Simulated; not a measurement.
# F6WHf, PBE with spin-orbit coupling: a self-consistent calculation at fixed positions

Program: an electronic-structure code (development build), plane waves with its own PAW datasets. The cell is a known structure type with other elements put in, at an estimated volume. It was generated, and needn't be a real material.

## Input

Lengths are in Å, energies in eV and positions fractional. Keys for the starting density, mixing and convergence are left out.

```yaml
crystal:
  lattice:
    - [0.0, 4.078164, 4.078164]
    - [4.078164, 0.0, 4.078164]
    - [4.078164, 4.078164, 0.0]
  atoms:
    - { symbol: F, position: [0.24491, 0.24491, 0.75509] }
    - { symbol: F, position: [0.75509, 0.75509, 0.24491] }
    - { symbol: F, position: [0.75509, 0.24491, 0.24491] }
    - { symbol: F, position: [0.24491, 0.75509, 0.75509] }
    - { symbol: F, position: [0.24491, 0.75509, 0.24491] }
    - { symbol: F, position: [0.75509, 0.24491, 0.75509] }
    - { symbol: W, position: [0.5, 0.5, 0.5], spin: 1, spin_axis: [0.70711, 0.70711, 0.0] }
    - { symbol: Hf, position: [0.0, 0.0, 0.0] }
kpoints:
  mp_grid: { grid: [4, 4, 4], shift: [0.0, 0.0, 0.0] }
magnetization:
  noncollinear: true
  spin_orbit: true
scf:
  occupations: { method: gaussian, width: 0.1101 }
hamiltonian:
  pseudopotentials: { kind: paw_fr }
  xc: pbe
basis:
  ecutwfc: 420
```

## Result

- Free energy: -31003.3937 eV per cell, -3875.4242 eV per atom (its zero depends on the PAW datasets)
- Energy extrapolated to zero smearing: -31003.3837 eV per cell
- Valence electrons: 82
- k-points at the start of the run: 18
- Spin: spinor wavefunctions
- Total spin moment of the cell: about (1.4, 1.4, 0.0) μB

Electrons near each atom are the smooth valence density's integral over a sphere (radii in Å: F 0.96, W 1.40, Hf 1.40). The spheres may overlap, only waves up to 11 Å⁻¹ are summed, and the values aren't ionic charges. The spin moments are the program's own, under a smooth weight round each atom that overlaps its neighbours', so an atom can show some of a neighbour's spin and they needn't add up to the total.

| Atom | Electrons | Spin moment (x, y, z), μB |
|---|---|---|
| F 1 | 6.78 | 0.07, 0.07, 0.00 |
| F 2 | 6.78 | 0.07, 0.07, 0.00 |
| F 3 | 6.78 | 0.07, 0.07, 0.00 |
| F 4 | 6.78 | 0.07, 0.07, 0.00 |
| F 5 | 6.78 | 0.07, 0.07, 0.00 |
| F 6 | 6.78 | 0.07, 0.07, 0.00 |
| W 7 | 12.57 | 0.94, 0.94, 0.00 |
| Hf 8 | 24.64 | -0.07, -0.07, 0.00 |

Long-wave Fourier components of the smooth valence density, as its integral over the cell times exp(-iG·r), in electrons:

| h k l | d, Å | Re | Im |
|---|---|---|---|
| 0 0 1 | 4.709 | 12.2 | 0.00 |
| 0 1 0 | 4.709 | 12.2 | 0.00 |
| 1 0 0 | 4.709 | 12.2 | 0.00 |
| 1 1 1 | 4.709 | 12.2 | 0.00 |
| 0 1 1 | 4.078 | 42.1 | 0.00 |
| 1 0 1 | 4.078 | 42.1 | 0.00 |
| 1 1 0 | 4.078 | 42.1 | 0.00 |
| 0 1 -1 | 2.884 | 13.3 | 0.00 |
| 1 0 -1 | 2.884 | 13.3 | 0.00 |
| 1 1 2 | 2.884 | 13.3 | 0.00 |
| 1 -1 0 | 2.884 | 13.3 | 0.00 |
| 1 2 1 | 2.884 | 13.3 | 0.00 |
| 2 1 1 | 2.884 | 13.3 | 0.00 |
| 0 1 2 | 2.459 | 8.95 | 0.00 |

This state isn't known to be the ground state.
